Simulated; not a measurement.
# GdSi2Co3, PBE: a self-consistent calculation at fixed positions

Program: an electronic-structure code (development build), plane waves with its own PAW datasets. The cell is a known structure type with other elements put in, then strained and with its atoms displaced. It was generated, and needn't be a real material.

## Input

Lengths are in Å, energies in eV and positions fractional. Keys for the starting density, mixing and convergence are left out.

```yaml
crystal:
  lattice:
    - [2.620254, 4.649361, 0.000335]
    - [-2.62253, 4.650674, 0.027218]
    - [-0.016101, 0.009528, 3.159481]
  atoms:
    - { symbol: Gd, position: [0.98616, 0.011502, 0.01748] }
    - { symbol: Si, position: [0.321272, 0.341581, 0.98798] }
    - { symbol: Si, position: [0.655461, 0.70176, 0.013823] }
    - { symbol: Co, position: [0.528506, 0.488163, 0.480897] }
    - { symbol: Co, position: [0.509585, 0.999658, 0.536861] }
    - { symbol: Co, position: [0.978183, 0.514619, 0.534865] }
kpoints:
  mp_grid: { grid: [4, 4, 6], shift: [0.5, 0.5, 0.0] }
magnetization:
  spin_polarized: false
scf:
  occupations: { method: fermi_dirac }
  lower_state_search: "off"
hamiltonian:
  pseudopotentials: { kind: paw }
  xc: pbe
basis:
  ecutwfc: 420
```

## Result

- Free energy: -25977.7764 eV per cell, -4329.6294 eV per atom (its zero depends on the PAW datasets)
- Energy extrapolated to zero smearing: -25977.3335 eV per cell
- Valence electrons: 77
- k-points at the start of the run: 48
- Spin: not polarised

Electrons near each atom are the smooth valence density's integral over a sphere (radii in Å: Gd 1.40, Si 1.40, Co 1.39). The spheres may overlap, only waves up to 11 Å⁻¹ are summed, and the values aren't ionic charges.

| Atom | Electrons |
|---|---|
| Gd 1 | 16.05 |
| Si 2 | 4.29 |
| Si 3 | 4.80 |
| Co 4 | 17.31 |
| Co 5 | 17.64 |
| Co 6 | 17.51 |

Long-wave Fourier components of the smooth valence density, as its integral over the cell times exp(-iG·r), in electrons:

| h k l | d, Å | Re | Im |
|---|---|---|---|
| 1 1 0 | 4.650 | -3.71 | -1.00 |
| 0 1 0 | 4.568 | -2.85 | -0.43 |
| 1 0 0 | 4.566 | -3.21 | 6.64 |
| 0 0 1 | 3.159 | -24.7 | 3.08 |
| 1 2 0 | 2.669 | -1.10 | -0.39 |
| 2 1 0 | 2.668 | -0.48 | 0.74 |
| 1 -1 0 | 2.621 | -1.39 | -3.09 |
| 1 1 1 | 2.620 | 19.4 | -6.47 |
| 0 1 1 | 2.613 | 19.8 | -0.24 |
| 1 1 -1 | 2.606 | 19.9 | 8.95 |
| 1 0 -1 | 2.605 | 20.0 | -3.79 |
| 1 0 1 | 2.591 | 19.8 | -3.31 |
| 0 1 -1 | 2.584 | 20.3 | -1.35 |
| 2 2 0 | 2.325 | 39.8 | -2.22 |

This state isn't known to be the ground state.
